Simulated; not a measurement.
# K4P4Na2Pb2, revPBE: a self-consistent calculation at fixed positions

Program: an electronic-structure code (development build), plane waves with its own PAW datasets. The cell is a known structure type with other elements put in, at an estimated volume, with no exact symmetry. It was generated, and needn't be a real material.

## Input

Lengths are in Å, energies in eV and positions fractional. Keys for the starting density, mixing and convergence are left out.

```yaml
crystal:
  lattice:
    - [0.04054492, 0.01286146, 6.67072899]
    - [6.77056488, 0.01039277, 0.04067615]
    - [3.37665288, 7.58096887, -3.30057245]
  atoms:
    - { symbol: K, position: [0.845146, 0.375309, 0.64885] }
    - { symbol: K, position: [0.200494, 0.573678, 0.375511] }
    - { symbol: K, position: [0.670236, 0.071352, 0.336985] }
    - { symbol: K, position: [0.307848, 0.960623, 0.63145] }
    - { symbol: P, position: [0.588507, 0.602371, 0.187846] }
    - { symbol: P, position: [0.408677, 0.40051, 0.795233] }
    - { symbol: P, position: [0.896495, 0.805803, 0.802734] }
    - { symbol: P, position: [0.108077, 0.205081, 0.192051] }
    - { symbol: Na, position: [0.243411, 0.012375, 0.007407] }
    - { symbol: Na, position: [0.736852, 0.009869, 0.01296] }
    - { symbol: Pb, position: [0.761216, 0.52375, 0.002201] }
    - { symbol: Pb, position: [0.31373, 0.504673, 0.02649] }
kpoints:
  mp_grid: { grid: [3, 3, 3], shift: [0.0, 0.5, 0.5] }
magnetization:
  spin_polarized: false
scf:
  occupations: { method: fermi_dirac }
  lower_state_search: "off"
hamiltonian:
  pseudopotentials: { kind: paw }
  xc: revpbe
basis:
  ecutwfc: 420
```

## Result

- Free energy: -36006.9634 eV per cell, -3000.5803 eV per atom (its zero depends on the PAW datasets)
- Energy extrapolated to zero smearing: -36006.9079 eV per cell
- Valence electrons: 102
- k-points at the start of the run: 14
- Spin: not polarised

Electrons near each atom are the smooth valence density's integral over a sphere (radii in Å: K 1.40, P 1.39, Na 1.40, Pb 1.40). The spheres may overlap, only waves up to 11 Å⁻¹ are summed, and the values aren't ionic charges.

| Atom | Electrons |
|---|---|
| K 1 | 7.83 |
| K 2 | 7.84 |
| K 3 | 7.85 |
| K 4 | 7.84 |
| P 5 | 4.89 |
| P 6 | 4.37 |
| P 7 | 4.38 |
| P 8 | 4.40 |
| Na 9 | 8.32 |
| Na 10 | 8.30 |
| Pb 11 | 12.24 |
| Pb 12 | 12.38 |

Long-wave Fourier components of the smooth valence density, as its integral over the cell times exp(-iG·r), in electrons:

| h k l | d, Å | Re | Im |
|---|---|---|---|
| 0 0 1 | 7.582 | 27.6 | -3.15 |
| 0 1 1 | 6.189 | -9.16 | 3.40 |
| 0 1 0 | 6.175 | -9.18 | -2.48 |
| 1 0 0 | 6.114 | -4.23 | -0.70 |
| 1 0 -1 | 6.097 | -3.24 | 0.15 |
| 1 1 0 | 4.780 | 2.96 | -0.51 |
| 1 -1 -1 | 4.723 | 3.76 | -1.13 |
| 0 1 2 | 4.056 | -7.72 | 2.87 |
| 1 1 1 | 4.053 | 10.7 | -1.17 |
| 0 1 -1 | 4.045 | -5.55 | 0.83 |
| 1 0 1 | 4.036 | -4.66 | 6.24 |
| 1 1 -1 | 4.035 | -9.18 | -0.54 |
| 1 0 -2 | 4.021 | -0.05 | -1.98 |
| 1 -1 0 | 4.010 | -4.04 | 1.35 |

This state isn't known to be the ground state.
